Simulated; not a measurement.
# Ni3Al3Tb3, r2SCAN: a self-consistent calculation at fixed positions

Program: an electronic-structure code (development build), plane waves with its own PAW datasets. The cell is a slab in vacuum. It was generated, and needn't be a real material.

## Input

Lengths are in Å, energies in eV and positions fractional. Keys for the starting density, mixing and convergence are left out.

```yaml
crystal:
  lattice:
    - [7.235184, 0.0, 0.0]
    - [-3.457964, 6.147021, 0.0]
    - [0.0, 0.0, 19.24373523]
  atoms:
    - { symbol: Ni, position: [0.987738, 0.012429, 0.44817227] }
    - { symbol: Al, position: [0.233612, 0.987119, 0.55563556] }
    - { symbol: Al, position: [0.724192, 0.731873, 0.55015778] }
    - { symbol: Al, position: [0.995886, 0.23947, 0.5529007] }
    - { symbol: Ni, position: [0.319506, 0.66908, 0.55252441] }
    - { symbol: Ni, position: [0.657723, 0.334103, 0.55829781] }
    - { symbol: Tb, position: [0.551355, 0.006986, 0.44536192] }
    - { symbol: Tb, position: [0.447988, 0.443416, 0.44170219] }
    - { symbol: Tb, position: [0.013968, 0.566315, 0.45137907] }
kpoints:
  mp_grid: { grid: [3, 3, 1], shift: [0.0, 0.0, 0.0] }
magnetization:
  spin_polarized: false
scf:
  occupations: { method: fermi_dirac }
hamiltonian:
  pseudopotentials: { kind: paw }
  xc: r2scan
efield:
  axis: 3
  dipole_correction: true
basis:
  ecutwfc: 500
```

## Result

- Free energy: -49005.8708 eV per cell, -5445.0968 eV per atom (its zero depends on the PAW datasets)
- Energy extrapolated to zero smearing: -49005.5448 eV per cell
- Valence electrons: 120
- k-points at the start of the run: 5
- Spin: not polarised

Electrons near each atom are the smooth valence density's integral over a sphere (radii in Å: Ni 1.38, Al 1.40, Tb 1.40). The spheres may overlap, only waves up to 11 Å⁻¹ are summed, and the values aren't ionic charges.

| Atom | Electrons |
|---|---|
| Ni 1 | 17.29 |
| Al 2 | 1.79 |
| Al 3 | 1.83 |
| Al 4 | 1.81 |
| Ni 5 | 17.38 |
| Ni 6 | 17.29 |
| Tb 7 | 16.76 |
| Tb 8 | 16.77 |
| Tb 9 | 16.78 |

Long-wave Fourier components of the smooth valence density, as its integral over the cell times exp(-iG·r), in electrons:

| h k l | d, Å | Re | Im |
|---|---|---|---|
| 0 0 1 | 19.244 | -112 | -9.24 |
| 0 0 2 | 9.622 | 88.5 | 16.8 |
| 0 0 3 | 6.415 | -56.4 | -21.7 |
| 1 0 0 | 6.306 | -12.3 | -1.36 |
| 1 -1 0 | 6.164 | -13.4 | 0.05 |
| 0 1 0 | 6.147 | -11.9 | -0.76 |
| 1 0 1 | 5.992 | 10.9 | -3.17 |
| 1 0 -1 | 5.992 | 11.3 | 5.94 |
| 1 -1 1 | 5.870 | 14.3 | -6.68 |
| 1 -1 -1 | 5.870 | 11.2 | 6.30 |
| 0 1 1 | 5.856 | 10.8 | -5.56 |
| 0 1 -1 | 5.856 | 11.4 | 6.40 |
| 1 0 2 | 5.274 | -7.46 | 7.39 |
| 1 0 -2 | 5.274 | -7.87 | -10.3 |

This state isn't known to be the ground state.
